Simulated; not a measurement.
# La2Ni2Mg4, PBE with spin-orbit coupling: a self-consistent calculation at fixed positions

Program: an electronic-structure code (development build), plane waves with its own PAW datasets. The cell is strained, with displaced atoms. It was generated, and needn't be a real material.

## Input

Lengths are in Å, energies in eV and positions fractional. Keys for the starting density, mixing and convergence are left out.

```yaml
crystal:
  lattice:
    - [4.14348, -0.038084, -0.021625]
    - [2.118157, -5.003959, 0.009796]
    - [0.042774, 0.033445, -8.025437]
  atoms:
    - { symbol: La, position: [0.437517, 0.10949, 0.750557] }
    - { symbol: La, position: [0.562352, 0.882872, 0.243948] }
    - { symbol: Ni, position: [0.724662, 0.543596, 0.751606], spin: 2, spin_axis: [0.00533, 0.00417, -0.99998] }
    - { symbol: Ni, position: [0.26208, 0.45437, 0.249003], spin: 2, spin_axis: [0.00533, 0.00417, -0.99998] }
    - { symbol: Mg, position: [0.150301, 0.695361, 0.94457] }
    - { symbol: Mg, position: [0.847771, 0.305385, 0.444628] }
    - { symbol: Mg, position: [0.847615, 0.321816, 0.048252] }
    - { symbol: Mg, position: [0.154979, 0.687186, 0.556736] }
kpoints:
  mp_grid: { grid: [5, 4, 3], shift: [0.5, 0.0, 0.0] }
magnetization:
  noncollinear: true
  spin_orbit: true
scf:
  occupations: { method: fermi_dirac }
hamiltonian:
  pseudopotentials: { kind: paw_fr }
  xc: pbe
basis:
  ecutwfc: 420
```

## Result

- Free energy: -31888.0399 eV per cell, -3986.0050 eV per atom (its zero depends on the PAW datasets)
- Energy extrapolated to zero smearing: -31887.9600 eV per cell
- Valence electrons: 98
- k-points at the start of the run: 60
- Spin: spinor wavefunctions, with every site's spin moment under 0.01 μB

Electrons near each atom are the smooth valence density's integral over a sphere (radii in Å: La 1.40, Ni 1.38, Mg 1.40). The spheres may overlap, only waves up to 11 Å⁻¹ are summed, and the values aren't ionic charges.

| Atom | Electrons |
|---|---|
| La 1 | 8.31 |
| La 2 | 8.29 |
| Ni 3 | 17.63 |
| Ni 4 | 17.61 |
| Mg 5 | 9.14 |
| Mg 6 | 9.10 |
| Mg 7 | 9.14 |
| Mg 8 | 9.10 |

Long-wave Fourier components of the smooth valence density, as its integral over the cell times exp(-iG·r), in electrons:

| h k l | d, Å | Re | Im |
|---|---|---|---|
| 0 0 1 | 8.025 | 0.83 | 0.48 |
| 0 1 0 | 4.984 | -32.9 | 0.28 |
| 0 1 -1 | 4.250 | 9.91 | 0.40 |
| 0 1 1 | 4.218 | -10.9 | 0.67 |
| 0 0 2 | 4.012 | -17.7 | 0.17 |
| 1 1 0 | 3.851 | 1.43 | -0.77 |
| 1 0 0 | 3.801 | 4.21 | -0.17 |
| 1 1 1 | 3.481 | 16.5 | 0.98 |
| 1 1 -1 | 3.463 | -17.8 | -2.31 |
| 1 0 1 | 3.452 | -16.8 | -0.68 |
| 1 0 -1 | 3.418 | 16.8 | 1.31 |
| 0 1 -2 | 3.139 | 11.1 | -0.43 |
| 0 1 2 | 3.113 | 12.6 | -0.11 |
| 1 1 2 | 2.788 | 23.1 | 0.67 |

This state isn't known to be the ground state.
